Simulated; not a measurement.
# Yb4Rh4In4, LDA: a self-consistent calculation at fixed positions

Program: an electronic-structure code (development build), plane waves with its own PAW datasets. The cell is strained, with displaced atoms. It was generated, and needn't be a real material.

## Input

Lengths are in Å, energies in eV and positions fractional. Keys for the starting density, mixing and convergence are left out.

```yaml
crystal:
  lattice:
    - [6.939593, 0.000919, -0.150433]
    - [0.000549, 4.269712, -0.092077]
    - [-0.184323, -0.188778, 8.720913]
  atoms:
    - { symbol: Yb, position: [0.034512, 0.204813, 0.833086] }
    - { symbol: Yb, position: [0.470808, 0.739276, 0.32614] }
    - { symbol: Yb, position: [0.523414, 0.227922, 0.682865] }
    - { symbol: Yb, position: [0.954635, 0.766954, 0.15868] }
    - { symbol: Rh, position: [0.74021, 0.249177, 0.366628] }
    - { symbol: Rh, position: [0.74867, 0.723316, 0.865815] }
    - { symbol: Rh, position: [0.23905, 0.247568, 0.129512] }
    - { symbol: Rh, position: [0.242229, 0.733383, 0.628431] }
    - { symbol: In, position: [0.14585, 0.246246, 0.449826] }
    - { symbol: In, position: [0.356405, 0.764581, 0.942578] }
    - { symbol: In, position: [0.64246, 0.231328, 0.042411] }
    - { symbol: In, position: [0.863035, 0.740148, 0.551009] }
kpoints:
  mp_grid: { grid: [3, 4, 2], shift: [0.5, 0.5, 0.5] }
magnetization:
  spin_polarized: false
scf:
  occupations: { method: fermi_dirac, width: 0.0299 }
  lower_state_search: "off"
hamiltonian:
  pseudopotentials: { kind: paw }
  xc: lda
basis:
  ecutwfc: 420
```

## Result

- Free energy: -101192.6514 eV per cell, -8432.7210 eV per atom (its zero depends on the PAW datasets)
- Energy extrapolated to zero smearing: -101192.6329 eV per cell
- Valence electrons: 216
- k-points at the start of the run: 12
- Spin: not polarised

Electrons near each atom are the smooth valence density's integral over a sphere (radii in Å: Yb 1.40, Rh 1.40, In 1.40). The spheres may overlap, only waves up to 11 Å⁻¹ are summed, and the values aren't ionic charges.

| Atom | Electrons |
|---|---|
| Yb 1 | 22.12 |
| Yb 2 | 22.09 |
| Yb 3 | 22.09 |
| Yb 4 | 22.10 |
| Rh 5 | 16.24 |
| Rh 6 | 16.30 |
| Rh 7 | 16.23 |
| Rh 8 | 16.32 |
| In 9 | 11.61 |
| In 10 | 11.63 |
| In 11 | 11.63 |
| In 12 | 11.61 |

Long-wave Fourier components of the smooth valence density, as its integral over the cell times exp(-iG·r), in electrons:

| h k l | d, Å | Re | Im |
|---|---|---|---|
| 0 0 1 | 8.709 | 3.76 | 2.29 |
| 1 0 0 | 6.935 | 0.14 | 0.23 |
| 1 0 -1 | 5.542 | 11.7 | 1.89 |
| 1 0 1 | 5.315 | 16.7 | 2.25 |
| 0 0 2 | 4.354 | -15.0 | 1.73 |
| 0 1 0 | 4.267 | 7.18 | 0.55 |
| 0 1 -1 | 3.899 | -10.7 | -4.09 |
| 0 1 1 | 3.768 | 20.6 | 2.62 |
| 1 0 -2 | 3.761 | 27.2 | 4.17 |
| 1 -1 0 | 3.636 | 6.88 | -2.38 |
| 1 1 0 | 3.632 | 1.42 | -0.18 |
| 1 0 2 | 3.619 | -14.0 | -6.17 |
| 2 0 0 | 3.467 | 9.55 | -1.01 |
| 1 1 -1 | 3.425 | -10.2 | -1.98 |

This state isn't known to be the ground state.
